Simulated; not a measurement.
# ClPtGe3, PBE: a self-consistent calculation at fixed positions

Program: an electronic-structure code (development build), plane waves with its own PAW datasets. The cell is a known structure type with other elements put in, at an estimated volume. It was generated, and needn't be a real material.

## Input

Lengths are in Å, energies in eV and positions fractional. Keys for the starting density, mixing and convergence are left out.

```yaml
crystal:
  lattice:
    - [0.0, 4.432534, 0.0]
    - [4.432534, 0.0, 0.0]
    - [2.216267, 2.216267, -4.970089]
  atoms:
    - { symbol: Cl, position: [0.0, 0.0, 0.0] }
    - { symbol: Pt, position: [0.6479, 0.6479, 0.7042] }
    - { symbol: Ge, position: [0.4004, 0.4004, 0.1992] }
    - { symbol: Ge, position: [0.7537, 0.2537, 0.4926] }
    - { symbol: Ge, position: [0.2537, 0.7537, 0.4926] }
kpoints:
  mp_grid: { grid: [5, 5, 4], shift: [0.5, 0.5, 0.0] }
magnetization:
  spin_polarized: false
scf:
  occupations: { method: fermi_dirac, width: 0.0209 }
  lower_state_search: "off"
hamiltonian:
  pseudopotentials: { kind: paw }
  xc: pbe
basis:
  ecutwfc: 420
```

## Result

- Free energy: -26487.4795 eV per cell, -5297.4959 eV per atom (its zero depends on the PAW datasets)
- Energy extrapolated to zero smearing: -26487.4770 eV per cell
- Valence electrons: 67
- k-points at the start of the run: 33
- Spin: not polarised

Electrons near each atom are the smooth valence density's integral over a sphere (radii in Å: Cl 1.28, Pt 1.40, Ge 1.40). The spheres may overlap, only waves up to 11 Å⁻¹ are summed, and the values aren't ionic charges.

| Atom | Electrons |
|---|---|
| Cl 1 | 6.10 |
| Pt 2 | 17.15 |
| Ge 3 | 12.92 |
| Ge 4 | 12.99 |
| Ge 5 | 12.99 |

Long-wave Fourier components of the smooth valence density, as its integral over the cell times exp(-iG·r), in electrons:

| h k l | d, Å | Re | Im |
|---|---|---|---|
| 0 0 1 | 4.970 | -18.7 | 1.77 |
| 0 1 0 | 4.048 | -12.2 | 4.29 |
| 0 1 1 | 4.048 | -12.2 | -4.30 |
| 1 0 0 | 4.048 | -12.2 | 4.29 |
| 1 0 1 | 4.048 | -12.2 | -4.30 |
| 1 1 1 | 3.134 | 5.23 | 0.00 |
| 1 -1 0 | 3.134 | 5.22 | 0.00 |
| 0 1 2 | 2.654 | 14.6 | 5.24 |
| 0 1 -1 | 2.654 | 14.6 | -5.24 |
| 1 0 2 | 2.654 | 14.6 | 5.24 |
| 1 0 -1 | 2.654 | 14.6 | -5.24 |
| 1 1 0 | 2.651 | 20.8 | -1.50 |
| 1 1 2 | 2.651 | 20.8 | 1.51 |
| 1 -1 1 | 2.651 | 20.8 | 1.51 |

This state isn't known to be the ground state.
